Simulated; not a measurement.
# Pd3Tl3P3, r2SCAN: a self-consistent calculation at fixed positions

Program: an electronic-structure code (development build), plane waves with its own PAW datasets. The cell is a known structure type with other elements put in, at an estimated volume. It was generated, and needn't be a real material.

## Input

Lengths are in Å, energies in eV and positions fractional. Keys for the starting density, mixing and convergence are left out.

```yaml
crystal:
  lattice:
    - [3.639101, 6.303103, 0.0]
    - [-3.639101, 6.303103, 0.0]
    - [0.0, 0.0, 3.523559]
  atoms:
    - { symbol: Pd, position: [0.0, 0.0, 0.5] }
    - { symbol: Tl, position: [0.245, 0.755, 0.0] }
    - { symbol: Tl, position: [0.755, 0.0, 0.0] }
    - { symbol: Tl, position: [0.0, 0.245, 0.0] }
    - { symbol: Pd, position: [0.3333, 0.3334, 0.0] }
    - { symbol: Pd, position: [0.6667, 0.6666, 0.0] }
    - { symbol: P, position: [0.585, 0.415, 0.5] }
    - { symbol: P, position: [0.415, 0.0, 0.5] }
    - { symbol: P, position: [0.0, 0.585, 0.5] }
kpoints:
  mp_grid: { grid: [3, 3, 5], shift: [0.0, 0.0, 0.0] }
magnetization:
  spin_polarized: false
scf:
  occupations: { method: fermi_dirac }
  lower_state_search: "off"
hamiltonian:
  pseudopotentials: { kind: paw }
  xc: r2scan
basis:
  ecutwfc: 500
```

## Result

- Free energy: -57606.6098 eV per cell, -6400.7344 eV per atom (its zero depends on the PAW datasets)
- Energy extrapolated to zero smearing: -57606.5558 eV per cell
- Valence electrons: 108
- k-points at the start of the run: 12
- Spin: not polarised

Electrons near each atom are the smooth valence density's integral over a sphere (radii in Å: Pd 1.40, Tl 1.40, P 1.39). The spheres may overlap, only waves up to 11 Å⁻¹ are summed, and the values aren't ionic charges.

| Atom | Electrons |
|---|---|
| Pd 1 | 17.93 |
| Tl 2 | 11.55 |
| Tl 3 | 11.55 |
| Tl 4 | 11.55 |
| Pd 5 | 17.23 |
| Pd 6 | 17.23 |
| P 7 | 4.18 |
| P 8 | 4.18 |
| P 9 | 4.18 |

Long-wave Fourier components of the smooth valence density, as its integral over the cell times exp(-iG·r), in electrons:

| h k l | d, Å | Re | Im |
|---|---|---|---|
| 0 1 0 | 6.303 | 8.83 | 0.00 |
| 1 0 0 | 6.303 | 8.85 | 0.00 |
| 1 1 0 | 6.303 | 8.85 | 0.00 |
| 1 -1 0 | 3.639 | 29.1 | 11.3 |
| 1 2 0 | 3.639 | 29.1 | 11.3 |
| 2 1 0 | 3.639 | 29.1 | -11.3 |
| 0 0 1 | 3.524 | 30.2 | 0.00 |
| 0 2 0 | 3.152 | -3.46 | 0.00 |
| 2 0 0 | 3.152 | -3.49 | 0.00 |
| 2 2 0 | 3.152 | -3.49 | 0.00 |
| 0 1 1 | 3.076 | -15.0 | 0.00 |
| 0 1 -1 | 3.076 | -15.0 | 0.00 |
| 1 0 1 | 3.076 | -15.0 | 0.00 |
| 1 0 -1 | 3.076 | -15.0 | 0.00 |

This state isn't known to be the ground state.
